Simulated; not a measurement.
# Bi2Li2F8, PBE: a self-consistent calculation at fixed positions

Program: an electronic-structure code (development build), plane waves with its own PAW datasets. The cell is a slab in vacuum. It was generated, and needn't be a real material.

## Input

Lengths are in Å, energies in eV and positions fractional. Keys for the starting density, mixing and convergence are left out.

```yaml
crystal:
  lattice:
    - [5.282838, 0.0, 0.0]
    - [2.655362, 6.264341, 0.0]
    - [0.0, 0.0, 13.965648]
  atoms:
    - { symbol: Bi, position: [0.162252, 0.677194, 0.301001] }
    - { symbol: Bi, position: [0.2782, 0.433434, 0.044685] }
    - { symbol: Li, position: [0.545021, 0.871847, 0.12742] }
    - { symbol: Li, position: [0.831385, 0.280126, 0.214524] }
    - { symbol: F, position: [0.033977, 0.241394, 0.106622] }
    - { symbol: F, position: [0.323154, 0.788427, 0.050377] }
    - { symbol: F, position: [0.830588, 0.046578, 0.283137] }
    - { symbol: F, position: [0.94295, 0.673535, 0.158216] }
    - { symbol: F, position: [0.391027, 0.90898, 0.246604] }
    - { symbol: F, position: [0.103168, 0.33924, 0.301545] }
    - { symbol: F, position: [0.602121, 0.096119, 0.057581] }
    - { symbol: F, position: [0.494356, 0.469359, 0.19144] }
kpoints:
  mp_grid: { grid: [4, 3, 1], shift: [0.5, 0.0, 0.0] }
magnetization:
  spin_polarized: false
scf:
  occupations: { method: fermi_dirac }
  lower_state_search: "off"
hamiltonian:
  pseudopotentials: { kind: paw }
  xc: pbe
basis:
  ecutwfc: 420
```

## Result

- Free energy: -31673.6871 eV per cell, -2639.4739 eV per atom (its zero depends on the PAW datasets)
- Energy extrapolated to zero smearing: -31673.6871 eV per cell
- Valence electrons: 92
- k-points at the start of the run: 6
- Spin: not polarised

Electrons near each atom are the smooth valence density's integral over a sphere (radii in Å: Bi 1.40, Li 1.40, F 0.96). The spheres may overlap, only waves up to 11 Å⁻¹ are summed, and the values aren't ionic charges.

| Atom | Electrons |
|---|---|
| Bi 1 | 12.35 |
| Bi 2 | 12.36 |
| Li 3 | 3.76 |
| Li 4 | 4.14 |
| F 5 | 6.64 |
| F 6 | 6.63 |
| F 7 | 6.63 |
| F 8 | 6.65 |
| F 9 | 6.63 |
| F 10 | 6.61 |
| F 11 | 6.64 |
| F 12 | 6.68 |

Long-wave Fourier components of the smooth valence density, as the integral over the cell of the density times exp(-iG·r), in electrons:

| h k l | d, Å | Re | Im |
|---|---|---|---|
| 0 0 1 | 13.966 | 33.3 | -64.3 |
| 0 0 2 | 6.983 | -16.0 | -22.2 |
| 0 1 0 | 6.264 | -8.46 | 1.88 |
| 0 1 1 | 5.716 | -0.50 | -0.05 |
| 0 1 -1 | 5.716 | -8.85 | -9.13 |
| 1 1 0 | 4.872 | 2.92 | 14.6 |
| 1 0 0 | 4.864 | 3.94 | -21.3 |
| 0 1 2 | 4.663 | -5.03 | -3.95 |
| 0 1 -2 | 4.663 | 2.42 | -11.0 |
| 0 0 3 | 4.655 | 13.9 | -1.22 |
| 1 1 1 | 4.600 | 4.64 | 1.55 |
| 1 1 -1 | 4.600 | -9.64 | 8.92 |
| 1 0 1 | 4.593 | -20.0 | -15.8 |
| 1 0 -1 | 4.593 | 2.25 | -0.71 |

This state isn't known to be the ground state.
